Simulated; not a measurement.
# Nb2Al2O8, PBE: a self-consistent calculation at fixed positions

Program: an electronic-structure code (development build), plane waves with its own PAW datasets. The cell is a known structure type with other elements put in, then strained and with its atoms displaced. It was generated, and needn't be a real material.

## Input

Lengths are in Å, energies in eV and positions fractional. Keys for the starting density, mixing and convergence are left out.

```yaml
crystal:
  lattice:
    - [-0.006976, 3.902499, -0.002198]
    - [6.27021, -1.962459, -0.006544]
    - [2.037256, -5.6e-05, -6.318069]
  atoms:
    - { symbol: Nb, position: [0.107472, 0.206106, 0.769182] }
    - { symbol: Nb, position: [0.895832, 0.782438, 0.235411] }
    - { symbol: Al, position: [0.21326, 0.396329, 0.182275] }
    - { symbol: Al, position: [0.792912, 0.598108, 0.821094] }
    - { symbol: O, position: [0.130745, 0.279266, 0.473086] }
    - { symbol: O, position: [0.858623, 0.715704, 0.522569] }
    - { symbol: O, position: [0.269175, 0.527496, 0.857724] }
    - { symbol: O, position: [0.726441, 0.468411, 0.138925] }
    - { symbol: O, position: [0.062697, 0.116105, 0.140732] }
    - { symbol: O, position: [0.940206, 0.885714, 0.864709] }
    - { symbol: O, position: [0.63308, 0.281061, 0.799318] }
    - { symbol: O, position: [0.350854, 0.723341, 0.198905] }
kpoints:
  mp_grid: { grid: [5, 3, 3], shift: [0.0, 0.5, 0.5] }
magnetization:
  spin_polarized: false
scf:
  occupations: { method: fermi_dirac, width: 0.0518 }
  lower_state_search: "off"
hamiltonian:
  pseudopotentials: { kind: paw }
  xc: pbe
basis:
  ecutwfc: 420
```

## Result

- Free energy: -14732.6425 eV per cell, -1227.7202 eV per atom (its zero depends on the PAW datasets)
- Energy extrapolated to zero smearing: -14732.6425 eV per cell
- Valence electrons: 80
- k-points at the start of the run: 23
- Spin: not polarised

Electrons near each atom are the smooth valence density's integral over a sphere (radii in Å: Nb 1.40, Al 1.40, O 0.95). The spheres may overlap, only waves up to 11 Å⁻¹ are summed, and the values aren't ionic charges.

| Atom | Electrons |
|---|---|
| Nb 1 | 11.78 |
| Nb 2 | 11.85 |
| Al 3 | 3.27 |
| Al 4 | 3.14 |
| O 5 | 5.74 |
| O 6 | 5.76 |
| O 7 | 5.75 |
| O 8 | 5.76 |
| O 9 | 5.74 |
| O 10 | 5.77 |
| O 11 | 5.76 |
| O 12 | 5.77 |

Long-wave Fourier components of the smooth valence density, as the integral over the cell of the density times exp(-iG·r), in electrons:

| h k l | d, Å | Re | Im |
|---|---|---|---|
| 0 0 1 | 6.316 | 10.7 | -0.25 |
| 0 1 0 | 5.962 | -4.87 | -0.10 |
| 0 1 1 | 5.210 | 18.3 | 0.12 |
| 0 1 -1 | 3.791 | -16.3 | -0.42 |
| 1 -1 0 | 3.713 | 21.7 | -0.94 |
| 1 0 0 | 3.705 | 21.1 | -0.38 |
| 1 -1 -1 | 3.342 | 4.14 | -0.89 |
| 1 0 1 | 3.340 | 2.54 | -1.02 |
| 0 1 2 | 3.233 | 0.28 | 0.31 |
| 0 0 2 | 3.158 | -16.0 | 0.58 |
| 0 2 1 | 3.088 | 10.8 | 1.31 |
| 1 -1 1 | 3.076 | -5.42 | 0.33 |
| 1 0 -1 | 3.069 | -5.98 | 0.15 |
| 0 2 0 | 2.981 | -18.5 | -0.67 |

This state isn't known to be the ground state.
